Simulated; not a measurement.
# Se6Gd2Ba2Au2, r2SCAN +U: a self-consistent calculation at fixed positions

Program: an electronic-structure code (development build), plane waves with its own PAW datasets. The cell matches entry 1510592 of the Crystallography Open Database, at 1.004 times its volume per atom.

## Input

Lengths are in Å, energies in eV and positions fractional. Keys for the starting density, mixing and convergence are left out.

```yaml
crystal:
  lattice:
    - [4.217261, 0.0, 0.0]
    - [2.10863, -7.026765, 0.0]
    - [0.0, 0.0, -10.67031]
  atoms:
    - { symbol: Se, position: [0.36044, 0.27912, 0.94863] }
    - { symbol: Se, position: [0.63956, 0.72088, 0.44863] }
    - { symbol: Se, position: [0.63956, 0.72088, 0.05137] }
    - { symbol: Se, position: [0.36044, 0.27912, 0.55137] }
    - { symbol: Gd, position: [0.0, 0.0, 0.0] }
    - { symbol: Gd, position: [0.0, 0.0, 0.5] }
    - { symbol: Ba, position: [0.75136, 0.49728, 0.75] }
    - { symbol: Ba, position: [0.24864, 0.50272, 0.25] }
    - { symbol: Se, position: [0.07916, 0.84168, 0.75] }
    - { symbol: Se, position: [0.92084, 0.15832, 0.25] }
    - { symbol: Au, position: [0.46505, 0.0699, 0.75] }
    - { symbol: Au, position: [0.53495, 0.9301, 0.25] }
kpoints:
  mp_grid: { grid: [5, 3, 2], shift: [0.5, 0.5, 0.5] }
magnetization:
  spin_polarized: false
scf:
  occupations: { method: fermi_dirac }
hamiltonian:
  pseudopotentials: { kind: paw }
  xc: r2scan
  hubbard:
    projectors: all-electron-ortho-atomic
    sites: [{ species: Gd, l: f, u_eff: 6.75 }]
basis:
  ecutwfc: 500
```

## Result

- Free energy: -89818.5464 eV per cell, -7484.8789 eV per atom (its zero depends on the PAW datasets)
- Energy extrapolated to zero smearing: -89818.4255 eV per cell
- Valence electrons: 190
- k-points at the start of the run: 8
- Spin: not polarised

Electrons near each atom are the smooth valence density's integral over a sphere (radii in Å: Se 1.40, Gd 1.40, Ba 1.40, Au 1.40). The spheres may overlap, only waves up to 11 Å⁻¹ are summed, and the values aren't ionic charges.

| Atom | Electrons |
|---|---|
| Se 1 | 15.13 |
| Se 2 | 15.13 |
| Se 3 | 15.13 |
| Se 4 | 15.13 |
| Gd 5 | 15.90 |
| Gd 6 | 15.90 |
| Ba 7 | 7.35 |
| Ba 8 | 7.35 |
| Se 9 | 15.17 |
| Se 10 | 15.17 |
| Au 11 | 17.93 |
| Au 12 | 17.93 |

Eigenvalues of the Hubbard occupation matrices (for one spin):

- Gd 5 4f: 0.00 0.00 0.00 0.90 0.97 1.00 1.00
- Gd 6 4f: 0.00 0.00 0.00 0.90 0.97 1.00 1.00

Long-wave Fourier components of the smooth valence density, as its integral over the cell times exp(-iG·r), in electrons:

| h k l | d, Å | Re | Im |
|---|---|---|---|
| 0 1 0 | 7.027 | 52.7 | 0.00 |
| 0 1 1 | 5.869 | 8.23 | 0.00 |
| 0 1 -1 | 5.869 | -8.23 | 0.00 |
| 0 0 2 | 5.335 | 0.76 | 0.00 |
| 0 1 2 | 4.249 | -10.8 | 0.00 |
| 0 1 -2 | 4.249 | -10.8 | 0.00 |
| 1 1 0 | 4.039 | -12.3 | 0.00 |
| 1 0 0 | 4.039 | -12.3 | 0.00 |
| 1 1 1 | 3.778 | -20.5 | 0.00 |
| 1 1 -1 | 3.778 | 20.5 | 0.00 |
| 1 0 1 | 3.778 | 20.5 | 0.00 |
| 1 0 -1 | 3.778 | -20.5 | 0.00 |
| 0 2 0 | 3.513 | -5.10 | 0.00 |
| 0 2 1 | 3.337 | -7.28 | 0.00 |

This state isn't known to be the ground state.
